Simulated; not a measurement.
# Sr2S2O6, r2SCAN: a self-consistent calculation at fixed positions

Program: an electronic-structure code (development build), plane waves with its own PAW datasets. The cell is a known structure type with other elements put in, at an estimated volume. It was generated, and needn't be a real material.

## Input

Lengths are in Å, energies in eV and positions fractional. Keys for the starting density, mixing and convergence are left out.

```yaml
crystal:
  lattice:
    - [6.442125, 0.0, 0.0]
    - [0.0, 5.368176, 0.0]
    - [-1.307643, 0.0, 4.16784]
  atoms:
    - { symbol: Sr, position: [0.7016, 0.25, 0.3473] }
    - { symbol: Sr, position: [0.2984, 0.75, 0.6527] }
    - { symbol: S, position: [0.1566, 0.25, 0.0639] }
    - { symbol: S, position: [0.8434, 0.75, 0.9361] }
    - { symbol: O, position: [0.1081, 0.25, 0.6735] }
    - { symbol: O, position: [0.8919, 0.75, 0.3265] }
    - { symbol: O, position: [0.3287, 0.4855, 0.1743] }
    - { symbol: O, position: [0.6713, 0.9855, 0.8257] }
    - { symbol: O, position: [0.6713, 0.5145, 0.8257] }
    - { symbol: O, position: [0.3287, 0.0145, 0.1743] }
kpoints:
  mp_grid: { grid: [3, 4, 4], shift: [0.0, 0.5, 0.5] }
magnetization:
  spin_polarized: false
scf:
  occupations: { method: fermi_dirac }
  lower_state_search: "off"
hamiltonian:
  pseudopotentials: { kind: paw }
  xc: r2scan
basis:
  ecutwfc: 500
```

## Result

- Free energy: -12339.9745 eV per cell, -1233.9974 eV per atom (its zero depends on the PAW datasets)
- Energy extrapolated to zero smearing: -12339.9745 eV per cell
- Valence electrons: 68
- k-points at the start of the run: 12
- Spin: not polarised

Electrons near each atom are the smooth valence density's integral over a sphere (radii in Å: Sr 1.40, S 1.32, O 0.95). The spheres may overlap, only waves up to 11 Å⁻¹ are summed, and the values aren't ionic charges.

| Atom | Electrons |
|---|---|
| Sr 1 | 8.01 |
| Sr 2 | 8.01 |
| S 3 | 6.82 |
| S 4 | 6.82 |
| O 5 | 5.76 |
| O 6 | 5.76 |
| O 7 | 5.78 |
| O 8 | 5.78 |
| O 9 | 5.78 |
| O 10 | 5.78 |

Long-wave Fourier components of the smooth valence density, as its integral over the cell times exp(-iG·r), in electrons:

| h k l | d, Å | Re | Im |
|---|---|---|---|
| 1 0 0 | 6.147 | -1.46 | 0.00 |
| 0 0 1 | 4.168 | 3.99 | 0.00 |
| 1 0 -1 | 4.060 | 0.50 | 0.00 |
| 1 1 0 | 4.043 | -1.97 | 0.00 |
| 1 -1 0 | 4.043 | 1.97 | 0.00 |
| 0 1 1 | 3.292 | -3.74 | 0.00 |
| 0 1 -1 | 3.292 | 3.74 | 0.00 |
| 1 1 -1 | 3.238 | -15.9 | 0.00 |
| 1 -1 -1 | 3.238 | 15.9 | 0.00 |
| 2 0 0 | 3.073 | -17.6 | 0.00 |
| 1 0 1 | 3.051 | -6.49 | 0.00 |
| 2 0 -1 | 2.927 | -17.3 | 0.00 |
| 0 2 0 | 2.684 | -3.77 | 0.00 |
| 2 1 0 | 2.667 | -14.7 | 0.00 |

This state isn't known to be the ground state.
